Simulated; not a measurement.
# ZrIr, PBE: a self-consistent calculation at fixed positions

Program: an electronic-structure code (development build), plane waves with its own PAW datasets. The cell is a known structure type with other elements put in, at an estimated volume. It was generated, and needn't be a real material.

## Input

Lengths are in Å, energies in eV and positions fractional. Keys for the starting density, mixing and convergence are left out.

```yaml
crystal:
  lattice:
    - [3.289193, 0.0, 0.0]
    - [0.0, 3.289193, 0.0]
    - [0.0, 0.0, 3.289193]
  atoms:
    - { symbol: Zr, position: [0.5, 0.5, 0.5] }
    - { symbol: Ir, position: [0.0, 0.0, 0.0] }
kpoints:
  mp_grid: { grid: [6, 6, 6], shift: [0.5, 0.5, 0.5] }
magnetization:
  spin_polarized: false
scf:
  occupations: { method: fermi_dirac, width: 0.0245 }
  lower_state_search: "off"
hamiltonian:
  pseudopotentials: { kind: paw }
  xc: pbe
basis:
  ecutwfc: 420
```

## Result

- Free energy: -16120.6597 eV per cell, -8060.3298 eV per atom (its zero depends on the PAW datasets)
- Energy extrapolated to zero smearing: -16120.6545 eV per cell
- Valence electrons: 29
- k-points at the start of the run: 10
- Spin: not polarised

Electrons near each atom are the smooth valence density's integral over a sphere (radii in Å: Zr 1.40, Ir 1.40). The spheres may overlap, only waves up to 11 Å⁻¹ are summed, and the values aren't ionic charges.

| Atom | Electrons |
|---|---|
| Zr 1 | 10.17 |
| Ir 2 | 16.04 |

Long-wave Fourier components of the smooth valence density, as its integral over the cell times exp(-iG·r), in electrons:

| h k l | d, Å | Re | Im |
|---|---|---|---|
| 0 0 1 | 3.289 | 4.31 | 0.00 |
| 0 1 0 | 3.289 | 4.31 | 0.00 |
| 1 0 0 | 3.289 | 4.31 | 0.00 |
| 0 1 1 | 2.326 | 11.4 | 0.00 |
| 0 1 -1 | 2.326 | 11.4 | 0.00 |
| 1 0 1 | 2.326 | 11.4 | 0.00 |
| 1 0 -1 | 2.326 | 11.4 | 0.00 |
| 1 1 0 | 2.326 | 11.4 | 0.00 |
| 1 -1 0 | 2.326 | 11.4 | 0.00 |
| 1 1 1 | 1.899 | 2.23 | 0.00 |
| 1 1 -1 | 1.899 | 2.23 | 0.00 |
| 1 -1 1 | 1.899 | 2.23 | 0.00 |
| 1 -1 -1 | 1.899 | 2.23 | 0.00 |
| 0 0 2 | 1.645 | 5.62 | 0.00 |

This state isn't known to be the ground state.
